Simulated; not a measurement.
# LaS2Rb, LDA with spin-orbit coupling: a self-consistent calculation at fixed positions

Program: an electronic-structure code (development build), plane waves with its own PAW datasets. The cell is strained, with displaced atoms. It was generated, and needn't be a real material.

## Input

Lengths are in Å, energies in eV and positions fractional. Keys for the starting density, mixing and convergence are left out.

```yaml
crystal:
  lattice:
    - [4.169026, 0.053273, 0.062347]
    - [-2.038377, 3.742768, 0.021232]
    - [-1.958208, 1.337494, 7.482645]
  atoms:
    - { symbol: La, position: [0.478972, 0.428959, 0.469438] }
    - { symbol: S, position: [0.241474, 0.761843, 0.70122] }
    - { symbol: S, position: [0.758925, 0.230966, 0.29065] }
    - { symbol: Rb, position: [0.997831, 0.00784, 0.002166] }
kpoints:
  mp_grid: { grid: [5, 5, 3], shift: [0.5, 0.0, 0.5] }
magnetization:
  noncollinear: true
  spin_orbit: true
scf:
  occupations: { method: fermi_dirac, width: 0.0472 }
hamiltonian:
  pseudopotentials: { kind: paw_fr }
  xc: lda
basis:
  ecutwfc: 420
```

## Result

- Free energy: -10998.7283 eV per cell, -2749.6821 eV per atom (its zero depends on the PAW datasets)
- Energy extrapolated to zero smearing: -10998.7283 eV per cell
- Valence electrons: 32
- k-points at the start of the run: 38
- Spin: spinor wavefunctions, with every site's spin moment under 0.01 μB

Electrons near each atom are the smooth valence density's integral over a sphere (radii in Å: La 1.40, S 1.32, Rb 1.40). The spheres may overlap, only waves up to 11 Å⁻¹ are summed, and the values aren't ionic charges.

| Atom | Electrons |
|---|---|
| La 1 | 8.25 |
| S 2 | 5.27 |
| S 3 | 5.44 |
| Rb 4 | 7.47 |

Long-wave Fourier components of the smooth valence density, as its integral over the cell times exp(-iG·r), in electrons:

| h k l | d, Å | Re | Im |
|---|---|---|---|
| 0 0 1 | 7.492 | -4.19 | -1.82 |
| 0 0 2 | 3.746 | 4.17 | 1.61 |
| 0 1 0 | 3.699 | 1.10 | -2.61 |
| 1 0 0 | 3.659 | 0.32 | -0.62 |
| 0 1 1 | 3.602 | 2.38 | 2.51 |
| 1 -1 -1 | 3.557 | 1.50 | 2.83 |
| 1 0 -1 | 3.461 | 3.39 | 0.02 |
| 1 -1 0 | 3.449 | 3.05 | -1.11 |
| 1 0 1 | 3.138 | 14.1 | 1.51 |
| 0 1 -1 | 3.090 | 13.7 | 0.87 |
| 1 -1 -2 | 3.020 | 12.2 | -2.55 |
| 0 1 2 | 2.928 | 3.75 | -3.02 |
| 1 -1 1 | 2.831 | 2.25 | 0.68 |
| 1 0 -2 | 2.796 | 2.63 | 0.90 |

This state isn't known to be the ground state.
